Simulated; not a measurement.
# Ni2BrSi2, PBE: a self-consistent calculation at fixed positions

Program: an electronic-structure code (development build), plane waves with its own PAW datasets. The cell is a known structure type with other elements put in, then strained and with its atoms displaced. It was generated, and needn't be a real material.

## Input

Lengths are in Å, energies in eV and positions fractional. Keys for the starting density, mixing and convergence are left out.

```yaml
crystal:
  lattice:
    - [0.011547, 4.058171, -0.032054]
    - [4.1631, 0.011547, -0.001823]
    - [2.089521, 2.073489, -5.010595]
  atoms:
    - { symbol: Ni, position: [0.721894, 0.204008, 0.554848] }
    - { symbol: Ni, position: [0.208555, 0.757624, 0.514106] }
    - { symbol: Br, position: [0.028033, 0.936586, 0.033481] }
    - { symbol: Si, position: [0.359248, 0.448278, 0.22704] }
    - { symbol: Si, position: [0.690223, 0.586589, 0.723296] }
kpoints:
  mp_grid: { grid: [5, 5, 4], shift: [0.5, 0.0, 0.5] }
magnetization:
  spin_polarized: false
scf:
  occupations: { method: fermi_dirac }
  lower_state_search: "off"
hamiltonian:
  pseudopotentials: { kind: paw }
  xc: pbe
basis:
  ecutwfc: 420
```

## Result

- Free energy: -15732.7218 eV per cell, -3146.5444 eV per atom (its zero depends on the PAW datasets)
- Energy extrapolated to zero smearing: -15732.6731 eV per cell
- Valence electrons: 51
- k-points at the start of the run: 50
- Spin: not polarised

Electrons near each atom are the smooth valence density's integral over a sphere (radii in Å: Ni 1.38, Br 1.40, Si 1.40). The spheres may overlap, only waves up to 11 Å⁻¹ are summed, and the values aren't ionic charges.

| Atom | Electrons |
|---|---|
| Ni 1 | 17.66 |
| Ni 2 | 17.78 |
| Br 3 | 6.03 |
| Si 4 | 3.14 |
| Si 5 | 3.91 |

Long-wave Fourier components of the smooth valence density, as its integral over the cell times exp(-iG·r), in electrons:

| h k l | d, Å | Re | Im |
|---|---|---|---|
| 0 0 1 | 4.993 | -26.4 | 5.88 |
| 0 1 1 | 3.844 | 1.32 | 0.74 |
| 0 1 0 | 3.841 | 5.45 | 2.52 |
| 1 0 1 | 3.780 | -4.43 | -1.50 |
| 1 0 0 | 3.739 | 3.45 | -0.09 |
| 1 1 1 | 2.914 | -22.1 | -3.50 |
| 1 -1 0 | 2.898 | -22.2 | -4.14 |
| 0 1 2 | 2.601 | 0.98 | 0.85 |
| 0 1 -1 | 2.599 | -4.64 | -1.34 |
| 1 0 2 | 2.594 | 9.64 | -2.73 |
| 1 0 -1 | 2.554 | 4.74 | 0.63 |
| 1 1 2 | 2.530 | 26.2 | -2.65 |
| 1 -1 1 | 2.518 | 25.1 | -4.07 |
| 1 1 0 | 2.504 | 24.9 | 8.57 |

This state isn't known to be the ground state.
